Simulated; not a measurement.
# La3Mg3Ba3, r2SCAN0: a self-consistent calculation at fixed positions

Program: an electronic-structure code (development build), plane waves with its own PAW datasets. The cell is a known structure type with other elements put in, at an estimated volume. It was generated, and needn't be a real material.

## Input

Lengths are in Å, energies in eV and positions fractional. Keys for the starting density, mixing and convergence are left out.

```yaml
crystal:
  lattice:
    - [8.082013, 0.0, 0.0]
    - [-4.041006, 6.999232, 0.0]
    - [0.0, 0.0, 4.942927]
  atoms:
    - { symbol: La, position: [0.42374, 0.0, 0.0] }
    - { symbol: La, position: [0.57626, 0.57626, 0.0] }
    - { symbol: La, position: [0.0, 0.42374, 0.0] }
    - { symbol: Mg, position: [0.7552, 0.0, 0.5] }
    - { symbol: Mg, position: [0.2448, 0.2448, 0.5] }
    - { symbol: Mg, position: [0.0, 0.7552, 0.5] }
    - { symbol: Ba, position: [0.0, 0.0, 0.0] }
    - { symbol: Ba, position: [0.6667, 0.3333, 0.5] }
    - { symbol: Ba, position: [0.3333, 0.6667, 0.5] }
kpoints:
  mp_grid: { grid: [2, 2, 2], shift: [0, 0, 0] }
magnetization:
  spin_polarized: false
scf:
  occupations: { method: fermi_dirac }
hamiltonian:
  pseudopotentials: { kind: paw }
  xc: r2scan0
basis:
  ecutwfc: 500
```

## Result

The hybrid ran on the mesh above. Its free energy and density were then corrected to a 3×3×4 mesh, by adding the change that an r2SCAN run showed between the two meshes.

- Free energy: -42462.8751 eV per cell, -4718.0972 eV per atom (its zero depends on the PAW datasets)
- Valence electrons: 93
- k-points at the start of the run: 6
- Spin: not polarised

Electrons near each atom are the smooth valence density's integral over a sphere (radii in Å: La 1.40, Mg 1.40, Ba 1.40). The spheres may overlap, only waves up to 11 Å⁻¹ are summed, and the values aren't ionic charges.

| Atom | Electrons |
|---|---|
| La 1 | 8.21 |
| La 2 | 8.21 |
| La 3 | 8.21 |
| Mg 4 | 8.97 |
| Mg 5 | 8.97 |
| Mg 6 | 8.97 |
| Ba 7 | 7.53 |
| Ba 8 | 7.56 |
| Ba 9 | 7.56 |

Long-wave Fourier components of the smooth valence density, as its integral over the cell times exp(-iG·r), in electrons:

| h k l | d, Å | Re | Im |
|---|---|---|---|
| 1 0 0 | 6.999 | 2.91 | 0.00 |
| 0 1 0 | 6.999 | 2.91 | 0.00 |
| 1 -1 0 | 6.999 | 2.91 | 0.00 |
| 0 0 1 | 4.943 | -10.5 | 0.00 |
| 1 1 0 | 4.041 | 0.98 | 5.35 |
| 1 -2 0 | 4.041 | 0.98 | 5.35 |
| 2 -1 0 | 4.041 | 0.98 | -5.35 |
| 0 1 1 | 4.038 | -2.75 | 0.00 |
| 0 1 -1 | 4.038 | -2.75 | 0.00 |
| 1 0 1 | 4.038 | -2.75 | 0.00 |
| 1 0 -1 | 4.038 | -2.75 | 0.00 |
| 1 -1 1 | 4.038 | -2.75 | 0.00 |
| 1 -1 -1 | 4.038 | -2.75 | 0.00 |
| 2 0 0 | 3.500 | 3.07 | 0.00 |

This state isn't known to be the ground state.
